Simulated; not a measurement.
# Bi2K2Te4P, r2SCAN: a self-consistent calculation at fixed positions

Program: an electronic-structure code (development build), plane waves with its own PAW datasets. The cell is a crystal's, with a point defect. It was generated, and needn't be a real material.

## Input

Lengths are in Å, energies in eV and positions fractional. Keys for the starting density, mixing and convergence are left out.

```yaml
crystal:
  lattice:
    - [6.821873, 3.949775, 0.070187]
    - [-2.293585, 3.983771, 0.003214]
    - [2.334237, 1.35807, 8.290356]
  atoms:
    - { symbol: Bi, position: [0.00115, 0.475749, 0.484083] }
    - { symbol: Bi, position: [0.495785, 0.054435, 0.516134] }
    - { symbol: K, position: [0.016783, 0.994113, 0.00088] }
    - { symbol: K, position: [0.497976, 0.441596, 0.987648] }
    - { symbol: Te, position: [0.252385, 0.529134, 0.734729] }
    - { symbol: Te, position: [0.774505, 0.018085, 0.727975] }
    - { symbol: Te, position: [0.220013, 0.027806, 0.282282] }
    - { symbol: Te, position: [0.724861, 0.476167, 0.305099] }
    - { symbol: P, position: [0.115148, 0.57089, 0.22089] }
kpoints:
  mp_grid: { grid: [3, 4, 2], shift: [0.5, 0.0, 0.5] }
magnetization:
  spin_polarized: false
scf:
  occupations: { method: fermi_dirac }
  lower_state_search: "off"
hamiltonian:
  pseudopotentials: { kind: paw }
  xc: r2scan
total_charge: -1
basis:
  ecutwfc: 500
```

## Result

- Free energy: -56638.7726 eV per cell, -6293.1970 eV per atom (its zero depends on the PAW datasets)
- Energy extrapolated to zero smearing: -56638.7268 eV per cell
- Valence electrons: 118
- k-points at the start of the run: 12
- Spin: not polarised

Electrons near each atom are the smooth valence density's integral over a sphere (radii in Å: Bi 1.40, K 1.40, Te 1.40, P 1.39). The spheres may overlap, only waves up to 11 Å⁻¹ are summed, and the values aren't ionic charges.

| Atom | Electrons |
|---|---|
| Bi 1 | 13.05 |
| Bi 2 | 12.71 |
| K 3 | 7.89 |
| K 4 | 7.88 |
| Te 5 | 14.17 |
| Te 6 | 14.17 |
| Te 7 | 14.32 |
| Te 8 | 14.21 |
| P 9 | 5.06 |

Long-wave Fourier components of the smooth valence density, as its integral over the cell times exp(-iG·r), in electrons:

| h k l | d, Å | Re | Im |
|---|---|---|---|
| 0 0 1 | 8.266 | -21.4 | -2.59 |
| 1 0 0 | 7.473 | 5.61 | -4.26 |
| 1 0 1 | 6.706 | -2.38 | -8.33 |
| 1 0 -1 | 4.831 | 2.84 | 0.84 |
| 0 1 0 | 4.597 | -3.13 | -9.26 |
| 1 0 2 | 4.232 | -7.04 | 4.18 |
| 0 0 2 | 4.133 | -13.2 | 6.48 |
| 0 1 1 | 4.020 | -1.35 | 7.83 |
| 0 1 -1 | 4.015 | 4.31 | 0.29 |
| 1 1 0 | 3.919 | 0.38 | 6.16 |
| 1 -1 0 | 3.912 | -7.29 | -3.47 |
| 2 0 1 | 3.903 | -13.2 | -2.04 |
| 1 1 1 | 3.796 | -12.6 | 7.34 |
| 1 -1 1 | 3.787 | -12.7 | 0.08 |

This state isn't known to be the ground state.
